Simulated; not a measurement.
# S4CdAl2, PBE: a self-consistent calculation at fixed positions

Program: an electronic-structure code (development build), plane waves with its own PAW datasets. The cell matches entry 1537364 of the Crystallography Open Database, at 0.993 times its volume per atom.

## Input

Lengths are in Å, energies in eV and positions fractional. Keys for the starting density, mixing and convergence are left out.

```yaml
crystal:
  lattice:
    - [0.0, 5.550259, 0.0]
    - [5.550259, 0.0, 0.0]
    - [2.775129, 2.775129, -5.147257]
  atoms:
    - { symbol: S, position: [0.37, 0.38, 0.74] }
    - { symbol: S, position: [0.62, 0.11, 0.26] }
    - { symbol: S, position: [0.89, 0.88, 0.74] }
    - { symbol: S, position: [0.12, 0.63, 0.26] }
    - { symbol: Cd, position: [0.5, 0.5, 0.0] }
    - { symbol: Al, position: [0.75, 0.25, 0.5] }
    - { symbol: Al, position: [0.0, 0.0, 0.0] }
kpoints:
  mp_grid: { grid: [4, 4, 4], shift: [0.0, 0.0, 0.5] }
magnetization:
  spin_polarized: false
scf:
  occupations: { method: fermi_dirac }
  lower_state_search: "off"
hamiltonian:
  pseudopotentials: { kind: paw }
  xc: pbe
basis:
  ecutwfc: 420
```

## Result

- Free energy: -12943.9966 eV per cell, -1849.1424 eV per atom (its zero depends on the PAW datasets)
- Energy extrapolated to zero smearing: -12943.9966 eV per cell
- Valence electrons: 50
- k-points at the start of the run: 12
- Spin: not polarised

Electrons near each atom are the smooth valence density's integral over a sphere (radii in Å: S 1.32, Cd 1.40, Al 1.40). The spheres may overlap, only waves up to 11 Å⁻¹ are summed, and the values aren't ionic charges.

| Atom | Electrons |
|---|---|
| S 1 | 5.43 |
| S 2 | 5.43 |
| S 3 | 5.43 |
| S 4 | 5.43 |
| Cd 5 | 19.00 |
| Al 6 | 2.19 |
| Al 7 | 2.20 |

Long-wave Fourier components of the smooth valence density, as its integral over the cell times exp(-iG·r), in electrons:

| h k l | d, Å | Re | Im |
|---|---|---|---|
| 0 0 1 | 5.147 | 15.9 | 0.00 |
| 0 1 0 | 4.885 | -15.0 | -1.02 |
| 0 1 1 | 4.885 | -15.0 | 1.02 |
| 1 0 0 | 4.885 | -15.0 | 1.02 |
| 1 0 1 | 4.885 | -15.0 | -1.02 |
| 1 -1 0 | 3.925 | 15.4 | 0.00 |
| 1 1 1 | 3.925 | 15.4 | 0.00 |
| 1 1 0 | 3.121 | 14.8 | 11.4 |
| 1 1 2 | 3.121 | 14.8 | -11.4 |
| 1 -1 1 | 3.121 | 14.8 | 11.4 |
| 1 -1 -1 | 3.121 | 14.8 | -11.4 |
| 0 1 2 | 2.919 | -13.1 | -0.44 |
| 0 1 -1 | 2.919 | -13.1 | 0.44 |
| 1 0 2 | 2.919 | -13.1 | 0.44 |

This state isn't known to be the ground state.
